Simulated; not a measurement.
# Pd2F4, r2SCAN +U with spin-orbit coupling: a self-consistent calculation at fixed positions

Program: an electronic-structure code (development build), plane waves with its own PAW datasets. The cell is a known structure type with other elements put in, at an estimated volume. It was generated, and needn't be a real material.

## Input

Lengths are in Å, energies in eV and positions fractional. Keys for the starting density, mixing and convergence are left out.

```yaml
crystal:
  lattice:
    - [5.1953918, 0.0, 0.0]
    - [0.0, 5.1953918, 0.0]
    - [0.0, 0.0, 3.41519951]
  atoms:
    - { symbol: Pd, position: [0.0, 0.0, 0.0] }
    - { symbol: Pd, position: [0.5, 0.5, 0.5] }
    - { symbol: F, position: [0.304, 0.304, 0.0] }
    - { symbol: F, position: [0.696, 0.696, 0.0] }
    - { symbol: F, position: [0.804, 0.196, 0.5] }
    - { symbol: F, position: [0.196, 0.804, 0.5] }
kpoints:
  mp_grid: { grid: [4, 4, 5], shift: [0.0, 0.0, 0.0] }
magnetization:
  noncollinear: true
  spin_orbit: true
scf:
  occupations: { method: fermi_dirac }
hamiltonian:
  pseudopotentials: { kind: paw_fr }
  xc: r2scan
  hubbard:
    projectors: all-electron-ortho-atomic
    sites: [{ species: Pd, l: d, u_eff: 3.04 }]
basis:
  ecutwfc: 500
```

## Result

- Free energy: -17188.5620 eV per cell, -2864.7603 eV per atom (its zero depends on the PAW datasets)
- Energy extrapolated to zero smearing: -17188.5453 eV per cell
- Valence electrons: 64
- k-points at the start of the run: 18
- Spin: spinor wavefunctions, with every site's spin moment under 0.01 μB

Electrons near each atom are the smooth valence density's integral over a sphere (radii in Å: Pd 1.40, F 0.96). The spheres may overlap, only waves up to 11 Å⁻¹ are summed, and the values aren't ionic charges.

| Atom | Electrons |
|---|---|
| Pd 1 | 16.77 |
| Pd 2 | 16.77 |
| F 3 | 6.66 |
| F 4 | 6.66 |
| F 5 | 6.66 |
| F 6 | 6.66 |

Eigenvalues of the Hubbard occupation matrices (spin and orbital together):

- Pd 1 4d: 0.32 0.32 0.94 0.94 0.99 0.99 0.99 0.99 0.99 0.99
- Pd 2 4d: 0.32 0.32 0.94 0.94 0.99 0.99 0.99 0.99 0.99 0.99

Long-wave Fourier components of the smooth valence density, as its integral over the cell times exp(-iG·r), in electrons:

| h k l | d, Å | Re | Im |
|---|---|---|---|
| 1 1 0 | 3.674 | 28.7 | 0.00 |
| 1 -1 0 | 3.674 | 28.7 | 0.00 |
| 0 1 1 | 2.854 | 15.1 | 0.00 |
| 0 1 -1 | 2.854 | 15.1 | 0.00 |
| 1 0 1 | 2.854 | 15.1 | 0.00 |
| 1 0 -1 | 2.854 | 15.1 | 0.00 |
| 0 2 0 | 2.598 | 4.87 | 0.00 |
| 2 0 0 | 2.598 | 4.87 | 0.00 |
| 1 1 1 | 2.501 | -17.3 | 0.00 |
| 1 1 -1 | 2.501 | -17.3 | 0.00 |
| 1 -1 1 | 2.501 | 17.3 | 0.00 |
| 1 -1 -1 | 2.501 | 17.3 | 0.00 |
| 1 2 0 | 2.323 | 10.9 | 0.00 |
| 1 -2 0 | 2.323 | -10.9 | 0.00 |

A later search on this cell and these settings reached a state 430 meV per atom lower, so the state above isn't the ground state.
